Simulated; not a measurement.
# Pb6Ho2, PBE: a self-consistent calculation at fixed positions

Program: an electronic-structure code (development build), plane waves with its own PAW datasets. The cell matches entry 1538903 of the Crystallography Open Database, at 0.987 times its volume per atom.

## Input

Lengths are in Å, energies in eV and positions fractional. Keys for the starting density, mixing and convergence are left out.

```yaml
crystal:
  lattice:
    - [4.77873565, 0.0, 0.0]
    - [0.0, 4.77873565, 0.0]
    - [0.0, 0.0, 9.5574713]
  atoms:
    - { symbol: Pb, position: [0.0, 0.5, 0.25], spin: 0.0 }
    - { symbol: Pb, position: [0.0, 0.5, 0.75], spin: 0.0 }
    - { symbol: Pb, position: [0.5, 0.0, 0.25], spin: 0.0 }
    - { symbol: Pb, position: [0.5, 0.0, 0.75], spin: 0.0 }
    - { symbol: Pb, position: [0.5, 0.5, 0.0], spin: 0.0 }
    - { symbol: Pb, position: [0.5, 0.5, 0.5], spin: 0.0 }
    - { symbol: Ho, position: [0.0, 0.0, 0.0], spin: 4.0 }
    - { symbol: Ho, position: [0.0, 0.0, 0.5], spin: -4.0 }
kpoints:
  mp_grid: { grid: [4, 4, 2], shift: [0.5, 0.5, 0.5] }
magnetization:
  spin_polarized: true
scf:
  occupations: { method: fermi_dirac }
hamiltonian:
  pseudopotentials: { kind: paw }
  xc: pbe
basis:
  ecutwfc: 420
```

## Result

- Free energy: -94079.7835 eV per cell, -11759.9729 eV per atom (its zero depends on the PAW datasets)
- Energy extrapolated to zero smearing: -94079.6307 eV per cell
- Valence electrons: 126
- k-points at the start of the run: 16 (the crystal's symmetry wasn't imposed)
- Spin: collinear
- Total spin moment of the cell: about 0.0 μB

Electrons near each atom are the smooth valence density's integral over a sphere (radii in Å: Pb 1.40, Ho 1.40). The spheres may overlap, only waves up to 11 Å⁻¹ are summed, and the values aren't ionic charges. The spin moments are the program's own, from other spheres that don't overlap.

| Atom | Electrons | Spin moment, μB |
|---|---|---|
| Pb 1 | 12.09 | 0.00 |
| Pb 2 | 12.09 | 0.00 |
| Pb 3 | 12.09 | 0.00 |
| Pb 4 | 12.09 | 0.00 |
| Pb 5 | 12.09 | -0.01 |
| Pb 6 | 12.09 | 0.01 |
| Ho 7 | 18.90 | 3.42 |
| Ho 8 | 18.90 | -3.42 |

Long-wave Fourier components of the smooth valence density, as its integral over the cell times exp(-iG·r), in electrons:

| h k l | d, Å | Re | Im |
|---|---|---|---|
| 0 0 2 | 4.779 | 13.0 | 0.00 |
| 0 1 0 | 4.779 | 13.0 | 0.00 |
| 1 0 0 | 4.779 | 13.0 | 0.00 |
| 0 1 2 | 3.379 | 12.3 | 0.00 |
| 0 1 -2 | 3.379 | 12.3 | 0.00 |
| 1 0 2 | 3.379 | 12.3 | 0.00 |
| 1 0 -2 | 3.379 | 12.3 | 0.00 |
| 1 1 0 | 3.379 | 12.3 | 0.00 |
| 1 -1 0 | 3.379 | 12.3 | 0.00 |
| 1 1 2 | 2.759 | 66.3 | 0.00 |
| 1 1 -2 | 2.759 | 66.3 | 0.00 |
| 1 -1 2 | 2.759 | 66.3 | 0.00 |
| 1 -1 -2 | 2.759 | 66.3 | 0.00 |
| 0 0 4 | 2.389 | 56.5 | 0.00 |

This state isn't known to be the ground state. An open f shell has many self-consistent states, and a run often ends in a higher one.
